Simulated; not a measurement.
# Ce2Co4N2SiF6, PBE: a self-consistent calculation at fixed positions

Program: an electronic-structure code (development build), plane waves with its own PAW datasets. The cell is a stack of two films. It was generated, and needn't be a real material.

## Input

Lengths are in Å, energies in eV and positions fractional. Keys for the starting density, mixing and convergence are left out.

```yaml
crystal:
  lattice:
    - [5.281983, -0.042001, 0.014345]
    - [2.677365, -4.859184, -0.018259]
    - [0.025646, 0.0525, 9.576278]
  atoms:
    - { symbol: Ce, position: [0.518782, 0.57019, 0.078324] }
    - { symbol: Ce, position: [0.86816, 0.905638, 0.168493] }
    - { symbol: Co, position: [0.354354, 0.414628, 0.30273] }
    - { symbol: Co, position: [0.364112, 0.910715, 0.305509] }
    - { symbol: Co, position: [0.200329, 0.22946, 0.116385] }
    - { symbol: Co, position: [0.882735, 0.383138, 0.307285] }
    - { symbol: "N", position: [0.132131, 0.544518, 0.897495] }
    - { symbol: "N", position: [0.464267, 0.8706, 0.51423] }
    - { symbol: Si, position: [0.814226, 0.202293, 0.696341] }
    - { symbol: F, position: [0.535861, 0.32757, 0.599675] }
    - { symbol: F, position: [0.957447, 0.332519, 0.597537] }
    - { symbol: F, position: [0.958031, 0.921685, 0.590758] }
    - { symbol: F, position: [0.087597, 0.057555, 0.81857] }
    - { symbol: F, position: [0.689273, 0.471824, 0.810772] }
    - { symbol: F, position: [0.672235, 0.064818, 0.813357] }
kpoints:
  mp_grid: { grid: [4, 4, 2], shift: [0.5, 0.5, 0.0] }
magnetization:
  spin_polarized: false
scf:
  occupations: { method: fermi_dirac }
  lower_state_search: "off"
hamiltonian:
  pseudopotentials: { kind: paw }
  xc: pbe
basis:
  ecutwfc: 420
```

## Result

- Free energy: -39900.3594 eV per cell, -2660.0240 eV per atom (its zero depends on the PAW datasets)
- Energy extrapolated to zero smearing: -39899.9990 eV per cell
- Valence electrons: 148
- k-points at the start of the run: 16
- Spin: not polarised

Electrons near each atom are the smooth valence density's integral over a sphere (radii in Å: Ce 1.40, Co 1.39, N 1.02, Si 1.40, F 0.96). The spheres may overlap, only waves up to 11 Å⁻¹ are summed, and the values aren't ionic charges.

| Atom | Electrons |
|---|---|
| Ce 1 | 9.47 |
| Ce 2 | 9.40 |
| Co 3 | 16.43 |
| Co 4 | 16.64 |
| Co 5 | 16.51 |
| Co 6 | 16.40 |
| N 7 | 4.13 |
| N 8 | 4.08 |
| Si 9 | 8.75 |
| F 10 | 6.82 |
| F 11 | 6.82 |
| F 12 | 6.74 |
| F 13 | 6.73 |
| F 14 | 6.77 |
| F 15 | 6.74 |

Long-wave Fourier components of the smooth valence density, as its integral over the cell times exp(-iG·r), in electrons:

| h k l | d, Å | Re | Im |
|---|---|---|---|
| 0 0 1 | 9.576 | -0.89 | -34.2 |
| 0 1 0 | 4.838 | -5.52 | -28.6 |
| 0 0 2 | 4.788 | -36.0 | -2.11 |
| 1 1 0 | 4.666 | 4.31 | -18.5 |
| 1 0 0 | 4.606 | 0.07 | -9.79 |
| 0 1 -1 | 4.337 | 1.34 | -9.98 |
| 0 1 1 | 4.299 | -3.96 | 9.65 |
| 1 1 -1 | 4.195 | 6.33 | -14.0 |
| 1 1 1 | 4.194 | -19.2 | 20.1 |
| 1 0 1 | 4.167 | -23.2 | 2.55 |
| 1 0 -1 | 4.135 | 28.6 | -14.5 |
| 0 1 -2 | 3.421 | 8.66 | 17.0 |
| 0 1 2 | 3.385 | -6.26 | 3.40 |
| 1 1 -2 | 3.342 | -9.75 | 3.84 |

This state isn't known to be the ground state.
